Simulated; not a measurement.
# Sr2H2Br2, r2SCAN: a self-consistent calculation at fixed positions

Program: an electronic-structure code (development build), plane waves with its own PAW datasets. The cell is strained, with displaced atoms. It was generated, and needn't be a real material.

## Input

Lengths are in Å, energies in eV and positions fractional. Keys for the starting density, mixing and convergence are left out.

```yaml
crystal:
  lattice:
    - [4.249859, -0.010886, 0.018763]
    - [-0.010886, 4.197625, -0.027661]
    - [0.032153, -0.047402, 7.24654]
  atoms:
    - { symbol: Sr, position: [0.982573, 0.548028, 0.149315] }
    - { symbol: Sr, position: [0.490303, 0.015609, 0.847251] }
    - { symbol: H, position: [0.934849, 0.014095, 0.031798] }
    - { symbol: H, position: [0.571875, 0.528936, 0.007564] }
    - { symbol: Br, position: [0.985994, 0.542372, 0.64273] }
    - { symbol: Br, position: [0.565238, 0.993715, 0.335924] }
kpoints:
  mp_grid: { grid: [4, 4, 3], shift: [0.0, 0.0, 0.0] }
magnetization:
  spin_polarized: false
scf:
  occupations: { method: gaussian, width: 0.0688 }
  lower_state_search: "off"
hamiltonian:
  pseudopotentials: { kind: paw }
  xc: r2scan
basis:
  ecutwfc: 500
```

## Result

- Free energy: -12736.3312 eV per cell, -2122.7219 eV per atom (its zero depends on the PAW datasets)
- Energy extrapolated to zero smearing: -12736.3312 eV per cell
- Valence electrons: 36
- k-points at the start of the run: 26
- Spin: not polarised

Electrons near each atom are the smooth valence density's integral over a sphere (radii in Å: Sr 1.40, H 0.66, Br 1.40). The spheres may overlap, only waves up to 11 Å⁻¹ are summed, and the values aren't ionic charges.

| Atom | Electrons |
|---|---|
| Sr 1 | 8.12 |
| Sr 2 | 8.00 |
| H 3 | 0.71 |
| H 4 | 0.72 |
| Br 5 | 6.12 |
| Br 6 | 6.15 |

Long-wave Fourier components of the smooth valence density, as the integral over the cell of the density times exp(-iG·r), in electrons:

| h k l | d, Å | Re | Im |
|---|---|---|---|
| 0 0 1 | 7.246 | 4.82 | -0.65 |
| 1 0 0 | 4.250 | 0.38 | 3.39 |
| 0 1 0 | 4.197 | 0.41 | 2.75 |
| 1 0 1 | 3.680 | 1.48 | -3.15 |
| 0 1 -1 | 3.653 | -0.77 | -2.41 |
| 1 0 -1 | 3.652 | -2.43 | 3.05 |
| 0 0 2 | 3.623 | -4.51 | -0.89 |
| 0 1 1 | 3.611 | 1.47 | 2.51 |
| 1 -1 0 | 2.994 | -12.5 | -2.13 |
| 1 1 0 | 2.979 | -13.0 | 2.34 |
| 1 -1 1 | 2.782 | 0.23 | -1.57 |
| 1 0 2 | 2.769 | 0.78 | -12.5 |
| 0 1 -2 | 2.760 | -2.97 | -12.4 |
| 1 1 -1 | 2.758 | -1.78 | -0.20 |

This state isn't known to be the ground state.
